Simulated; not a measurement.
# Be, a composed functional: a self-consistent calculation at fixed positions

Program: an electronic-structure code (development build), plane waves with its own PAW datasets. The cell is a known structure type with other elements put in, then strained and with its atoms displaced. It was generated, and needn't be a real material.

## Input

Lengths are in Å, energies in eV and positions fractional. Keys for the starting density, mixing and convergence are left out.

```yaml
crystal:
  lattice:
    - [0.025212, 1.689312, 1.706196]
    - [1.694464, 0.012094, 1.719314]
    - [1.674727, 1.682693, 0.031832]
  atoms:
    - { symbol: Be, position: [0.004279, 0.215529, 0.904825] }
kpoints:
  mp_grid: { grid: [6, 6, 6], shift: [0, 0, 0] }
magnetization:
  spin_polarized: false
scf:
  occupations: { method: fermi_dirac, width: 0.045 }
hamiltonian:
  pseudopotentials: { kind: paw }
  xc: { exchange: pbesol, correlation: pbesol, exx: { coeff: 0.106 } }
basis:
  ecutwfc: 420
```

## Result

The hybrid ran on the mesh above. Its free energy and density were then corrected to a 9×9×9 mesh, by adding the change that a PBEsol run showed between the two meshes.

- Free energy: -90.5135 eV per cell, -90.5135 eV per atom (its zero depends on the PAW datasets)
- Valence electrons: 2
- k-points at the start of the run: 112
- Spin: not polarised

Electrons near each atom are the smooth valence density's integral over a sphere (radii in Å: Be 1.31). The spheres may overlap, only waves up to 11 Å⁻¹ are summed, and the values aren't ionic charges.

| Atom | Electrons |
|---|---|
| Be 1 | 1.99 |

Long-wave Fourier components of the smooth valence density, as its integral over the cell times exp(-iG·r), in electrons:

| h k l | d, Å | Re | Im |
|---|---|---|---|
| 1 1 0 | 1.696 | -0.01 | 0.05 |
| 1 0 1 | 1.680 | -0.04 | -0.03 |
| 0 1 1 | 1.671 | -0.04 | 0.04 |
| 1 2 1 | 1.207 | 0.01 | 0.02 |
| 2 1 1 | 1.200 | -0.02 | 0.02 |
| 0 1 -1 | 1.187 | 0.01 | 0.03 |
| 1 1 2 | 1.187 | -0.03 | 0.01 |
| 1 -1 0 | 1.183 | -0.01 | -0.03 |
| 1 0 -1 | 1.175 | -0.02 | 0.02 |

This state isn't known to be the ground state.
